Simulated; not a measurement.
# In4Eu2, a composed functional: a self-consistent calculation at fixed positions

Program: an electronic-structure code (development build), plane waves with its own PAW datasets. The cell is a known structure type with other elements put in, at an estimated volume. It was generated, and needn't be a real material.

## Input

Lengths are in Å, energies in eV and positions fractional. Keys for the starting density, mixing and convergence are left out.

```yaml
crystal:
  lattice:
    - [0.0, 4.569591, 4.569591]
    - [4.569591, 0.0, 4.569591]
    - [4.569591, 4.569591, 0.0]
  atoms:
    - { symbol: In, position: [0.625, 0.625, 0.625] }
    - { symbol: In, position: [0.125, 0.625, 0.625] }
    - { symbol: In, position: [0.625, 0.625, 0.125] }
    - { symbol: In, position: [0.625, 0.125, 0.625] }
    - { symbol: Eu, position: [0.0, 0.0, 0.0] }
    - { symbol: Eu, position: [0.25, 0.25, 0.25] }
kpoints:
  mp_grid: { grid: [4, 4, 4], shift: [0.0, 0.0, 0.0] }
magnetization:
  spin_polarized: false
scf:
  occupations: { method: fermi_dirac }
  lower_state_search: "off"
hamiltonian:
  pseudopotentials: { kind: paw }
  xc: { exchange: rpw86, correlation: pbe }
basis:
  ecutwfc: 420
```

## Result

- Free energy: -40231.1255 eV per cell, -6705.1876 eV per atom (its zero depends on the PAW datasets)
- Energy extrapolated to zero smearing: -40230.1949 eV per cell
- Valence electrons: 86
- k-points at the start of the run: 8
- Spin: not polarised

Electrons near each atom are the smooth valence density's integral over a sphere (radii in Å: In 1.40, Eu 1.40). The spheres may overlap, only waves up to 11 Å⁻¹ are summed, and the values aren't ionic charges.

| Atom | Electrons |
|---|---|
| In 1 | 11.41 |
| In 2 | 11.41 |
| In 3 | 11.41 |
| In 4 | 11.41 |
| Eu 5 | 14.64 |
| Eu 6 | 14.64 |

Long-wave Fourier components of the smooth valence density, as its integral over the cell times exp(-iG·r), in electrons:

| h k l | d, Å | Re | Im |
|---|---|---|---|
| 0 0 1 | 5.277 | -1.49 | 1.49 |
| 0 1 0 | 5.277 | -1.49 | 1.49 |
| 1 0 0 | 5.277 | -1.49 | 1.49 |
| 1 1 1 | 5.277 | -1.49 | -1.49 |
| 1 2 1 | 3.231 | 20.3 | 0.00 |
| 2 1 1 | 3.231 | 20.3 | 0.00 |
| 0 1 -1 | 3.231 | 20.3 | 0.00 |
| 1 0 -1 | 3.231 | 20.3 | 0.00 |
| 1 1 2 | 3.231 | 20.3 | 0.00 |
| 1 -1 0 | 3.231 | 20.3 | 0.00 |
| 0 1 2 | 2.756 | 18.8 | 18.8 |
| 0 2 1 | 2.756 | 18.8 | 18.8 |
| 1 0 2 | 2.756 | 18.8 | 18.8 |
| 1 1 -1 | 2.756 | 18.8 | -18.8 |

A later search on this cell and these settings reached a state 53 meV per atom lower, so the state above isn't the ground state.
